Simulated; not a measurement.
# SrF2, PBE: a self-consistent calculation at fixed positions

Program: an electronic-structure code (development build), plane waves with its own PAW datasets. The system is an isolated atom, molecule or cluster in a periodic box.

## Input

Lengths are in Å, energies in eV and positions fractional. Keys for the starting density, mixing and convergence are left out.

```yaml
crystal:
  lattice:
    - [15.122762, 0.0, 0.0]
    - [0.0, 15.122762, 0.0]
    - [0.0, 0.0, 15.122762]
  atoms:
    - { symbol: Sr, position: [0.5, 0.5, 0.5] }
    - { symbol: F, position: [0.5, 0.5, 0.672158863] }
    - { symbol: F, position: [0.5, 0.5, 0.327841137] }
kpoints:
  mp_grid: { grid: [1, 1, 1], shift: [0.0, 0.0, 0.0] }
magnetization:
  spin_polarized: false
scf:
  occupations: { method: fermi_dirac }
  lower_state_search: "off"
hamiltonian:
  pseudopotentials: { kind: paw }
  xc: pbe
basis:
  ecutwfc: 420
```

## Result

- Free energy: -5161.7400 eV per cell, -1720.5800 eV per atom (its zero depends on the PAW datasets)
- Energy extrapolated to zero smearing: -5161.7400 eV per cell
- Valence electrons: 24
- k-points at the start of the run: 1
- Spin: not polarised

Electrons near each atom are the smooth valence density's integral over a sphere (radii in Å: Sr 1.40, F 0.96). The spheres may overlap, only waves up to 11 Å⁻¹ are summed, and the values aren't ionic charges.

| Atom | Electrons |
|---|---|
| Sr 1 | 7.86 |
| F 2 | 6.60 |
| F 3 | 6.60 |

Long-wave Fourier components of the smooth valence density, as its integral over the cell times exp(-iG·r), in electrons:

| h k l | d, Å | Re | Im |
|---|---|---|---|
| 0 0 1 | 15.123 | -15.5 | 0.00 |
| 0 1 0 | 15.123 | -23.6 | 0.00 |
| 1 0 0 | 15.123 | -23.6 | 0.00 |
| 0 1 1 | 10.693 | 15.2 | 0.00 |
| 0 1 -1 | 10.693 | 15.2 | 0.00 |
| 1 0 1 | 10.693 | 15.2 | 0.00 |
| 1 0 -1 | 10.693 | 15.2 | 0.00 |
| 1 1 0 | 10.693 | 23.2 | 0.00 |
| 1 -1 0 | 10.693 | 23.2 | 0.00 |
| 1 1 1 | 8.731 | -14.9 | 0.00 |
| 1 1 -1 | 8.731 | -14.9 | 0.00 |
| 1 -1 1 | 8.731 | -14.9 | 0.00 |
| 1 -1 -1 | 8.731 | -14.9 | 0.00 |
| 0 0 2 | 7.561 | -0.48 | 0.00 |

This state isn't known to be the ground state.
